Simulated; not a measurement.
# O4Er4Se2, r2SCAN: a self-consistent calculation at fixed positions

Program: an electronic-structure code (development build), plane waves with its own PAW datasets. The cell is strained, with displaced atoms. It was generated, and needn't be a real material.

## Input

Lengths are in Å, energies in eV and positions fractional. Keys for the starting density, mixing and convergence are left out.

```yaml
crystal:
  lattice:
    - [5.776915, 3.235178, 0.017994]
    - [-1.949093, 3.275803, 0.031071]
    - [-0.011627, 0.057086, 6.790978]
  atoms:
    - { symbol: O, position: [0.162297, 0.484231, 0.619946] }
    - { symbol: O, position: [0.664396, 0.002818, 0.621094] }
    - { symbol: O, position: [0.326719, 0.98908, 0.379707] }
    - { symbol: O, position: [0.824607, 0.498357, 0.384459] }
    - { symbol: Er, position: [0.175245, 0.499594, 0.286718] }
    - { symbol: Er, position: [0.658902, 0.995564, 0.297122] }
    - { symbol: Er, position: [0.336488, 0.992494, 0.715299] }
    - { symbol: Er, position: [0.836581, 0.485794, 0.697174] }
    - { symbol: Se, position: [0.994281, 0.004462, 0.995031] }
    - { symbol: Se, position: [0.509798, 0.498851, 0.988606] }
kpoints:
  mp_grid: { grid: [3, 5, 3], shift: [0.0, 0.0, 0.0] }
magnetization:
  spin_polarized: false
scf:
  occupations: { method: fermi_dirac }
  lower_state_search: standard
hamiltonian:
  pseudopotentials: { kind: paw }
  xc: r2scan
basis:
  ecutwfc: 500
```

## Result

- Free energy: -61636.8060 eV per cell, -6163.6806 eV per atom (its zero depends on the PAW datasets)
- Energy extrapolated to zero smearing: -61636.1062 eV per cell
- Valence electrons: 144
- k-points at the start of the run: 23
- Spin: not polarised

Electrons near each atom are the smooth valence density's integral over a sphere (radii in Å: O 0.95, Er 1.40, Se 1.40). The spheres may overlap, only waves up to 11 Å⁻¹ are summed, and the values aren't ionic charges.

| Atom | Electrons |
|---|---|
| O 1 | 5.73 |
| O 2 | 5.75 |
| O 3 | 5.75 |
| O 4 | 5.74 |
| Er 5 | 19.99 |
| Er 6 | 20.03 |
| Er 7 | 19.99 |
| Er 8 | 20.11 |
| Se 9 | 15.16 |
| Se 10 | 15.20 |

Long-wave Fourier components of the smooth valence density, as its integral over the cell times exp(-iG·r), in electrons:

| h k l | d, Å | Re | Im |
|---|---|---|---|
| 0 0 1 | 6.790 | -8.37 | 1.51 |
| 1 0 0 | 6.619 | -1.71 | 0.50 |
| 1 0 1 | 4.753 | -0.94 | -0.54 |
| 1 0 -1 | 4.726 | 0.81 | -1.93 |
| 0 1 0 | 3.810 | 0.05 | -1.02 |
| 0 0 2 | 3.395 | -28.3 | 1.86 |
| 0 1 1 | 3.346 | 2.40 | 0.20 |
| 1 -1 0 | 3.340 | -18.9 | 1.70 |
| 2 0 0 | 3.309 | -16.8 | -0.50 |
| 0 1 -1 | 3.300 | -0.74 | -0.27 |
| 1 1 0 | 3.265 | -15.9 | -2.22 |
| 1 0 2 | 3.028 | 3.06 | 0.27 |
| 1 0 -2 | 3.014 | 0.53 | 8.10 |
| 1 -1 -1 | 3.011 | 0.28 | 1.16 |

This state isn't known to be the ground state.
